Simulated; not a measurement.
# Ce3Pd3Mg3, PBE: a self-consistent calculation at fixed positions

Program: an electronic-structure code (development build), plane waves with its own PAW datasets. The cell is disordered. It was generated, and needn't be a real material.

## Input

Lengths are in Å, energies in eV and positions fractional. Keys for the starting density, mixing and convergence are left out.

```yaml
crystal:
  lattice:
    - [5.223704, -0.203544, 0.710948]
    - [1.174055, 6.349615, -0.477555]
    - [0.077673, -0.297242, 6.733833]
  atoms:
    - { symbol: Ce, position: [0.352096, 0.824798, 0.96522] }
    - { symbol: Ce, position: [0.933908, 0.543929, 0.756619] }
    - { symbol: Ce, position: [0.477159, 0.660257, 0.424486] }
    - { symbol: Pd, position: [0.029878, 0.431709, 0.304179] }
    - { symbol: Mg, position: [0.167625, 0.083436, 0.652713] }
    - { symbol: Mg, position: [0.822077, 0.212031, 0.030614] }
    - { symbol: Mg, position: [0.342383, 0.305253, 0.952817] }
    - { symbol: Pd, position: [0.434668, 0.142814, 0.304159] }
    - { symbol: Pd, position: [0.894611, 0.924496, 0.30424] }
kpoints:
  mp_grid: { grid: [4, 3, 3], shift: [0.0, 0.0, 0.0] }
magnetization:
  spin_polarized: false
scf:
  occupations: { method: fermi_dirac, width: 0.1044 }
  lower_state_search: "off"
hamiltonian:
  pseudopotentials: { kind: paw }
  xc: pbe
basis:
  ecutwfc: 420
```

## Result

- Free energy: -46416.6515 eV per cell, -5157.4057 eV per atom (its zero depends on the PAW datasets)
- Energy extrapolated to zero smearing: -46416.2199 eV per cell
- Valence electrons: 120
- k-points at the start of the run: 19
- Spin: not polarised

Electrons near each atom are the smooth valence density's integral over a sphere (radii in Å: Ce 1.40, Pd 1.40, Mg 1.40). The spheres may overlap, only waves up to 11 Å⁻¹ are summed, and the values aren't ionic charges.

| Atom | Electrons |
|---|---|
| Ce 1 | 9.41 |
| Ce 2 | 9.41 |
| Ce 3 | 9.32 |
| Pd 4 | 17.26 |
| Mg 5 | 9.09 |
| Mg 6 | 9.14 |
| Mg 7 | 9.16 |
| Pd 8 | 17.31 |
| Pd 9 | 17.13 |

Long-wave Fourier components of the smooth valence density, as its integral over the cell times exp(-iG·r), in electrons:

| h k l | d, Å | Re | Im |
|---|---|---|---|
| 0 0 1 | 6.604 | -2.76 | -30.7 |
| 0 1 0 | 6.358 | 6.88 | -14.9 |
| 1 0 0 | 5.158 | 10.9 | -11.1 |
| 0 1 -1 | 4.930 | 5.96 | 0.33 |
| 1 0 1 | 4.436 | 2.80 | -1.46 |
| 1 1 0 | 4.340 | -17.0 | 0.09 |
| 0 1 1 | 4.296 | -8.06 | -16.4 |
| 1 0 -1 | 3.773 | -12.1 | 2.34 |
| 1 -1 0 | 3.738 | -1.38 | -0.69 |
| 1 1 1 | 3.705 | 26.8 | 10.4 |
| 1 -1 1 | 3.575 | -1.94 | 5.25 |
| 1 1 -1 | 3.553 | -10.0 | -5.71 |
| 0 0 2 | 3.302 | -16.3 | 24.9 |
| 0 2 0 | 3.179 | 3.07 | -0.89 |

This state isn't known to be the ground state.
